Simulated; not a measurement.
# Ga2Sb2, r2SCAN: a self-consistent calculation at fixed positions

Program: an electronic-structure code (development build), plane waves with its own PAW datasets. The cell is disordered. It was generated, and needn't be a real material.

## Input

Lengths are in Å, energies in eV and positions fractional. Keys for the starting density, mixing and convergence are left out.

```yaml
crystal:
  lattice:
    - [3.919128, -0.188899, 0.400471]
    - [0.036768, 5.380489, 0.384173]
    - [0.515495, -0.728291, 6.057603]
  atoms:
    - { symbol: Ga, position: [0.234613, 0.38904, 0.152268] }
    - { symbol: Ga, position: [0.780466, 0.576638, 0.763374] }
    - { symbol: Sb, position: [0.21359, 0.084336, 0.682508] }
    - { symbol: Sb, position: [0.726936, 0.911634, 0.211999] }
kpoints:
  mp_grid: { grid: [5, 4, 3], shift: [0.0, 0.0, 0.5] }
magnetization:
  spin_polarized: false
scf:
  occupations: { method: gaussian, width: 0.1718 }
  lower_state_search: "off"
hamiltonian:
  pseudopotentials: { kind: paw }
  xc: r2scan
basis:
  ecutwfc: 500
```

## Result

- Free energy: -20576.6832 eV per cell, -5144.1708 eV per atom (its zero depends on the PAW datasets)
- Energy extrapolated to zero smearing: -20576.6646 eV per cell
- Valence electrons: 56
- k-points at the start of the run: 31
- Spin: not polarised

Electrons near each atom are the smooth valence density's integral over a sphere (radii in Å: Ga 1.40, Sb 1.40). The spheres may overlap, only waves up to 11 Å⁻¹ are summed, and the values aren't ionic charges.

| Atom | Electrons |
|---|---|
| Ga 1 | 11.56 |
| Ga 2 | 11.57 |
| Sb 3 | 12.86 |
| Sb 4 | 12.85 |

Long-wave Fourier components of the smooth valence density, as its integral over the cell times exp(-iG·r), in electrons:

| h k l | d, Å | Re | Im |
|---|---|---|---|
| 0 0 1 | 6.006 | 5.40 | 1.29 |
| 0 1 0 | 5.386 | 2.50 | -1.76 |
| 0 1 -1 | 4.096 | -7.43 | 3.29 |
| 0 1 1 | 3.929 | -6.62 | -2.87 |
| 1 0 0 | 3.871 | 3.77 | 0.02 |
| 1 0 1 | 3.575 | 0.40 | 6.15 |
| 1 -1 0 | 3.182 | 18.0 | 0.54 |
| 1 1 0 | 3.107 | -20.8 | -2.46 |
| 1 -1 1 | 3.047 | 30.2 | 8.74 |
| 1 0 -1 | 3.006 | -0.64 | -2.90 |
| 0 0 2 | 3.003 | -25.6 | -17.7 |
| 1 1 1 | 2.915 | 21.5 | 10.6 |
| 0 2 0 | 2.693 | 13.8 | 1.59 |
| 0 1 -2 | 2.671 | 5.93 | 0.27 |

This state isn't known to be the ground state.
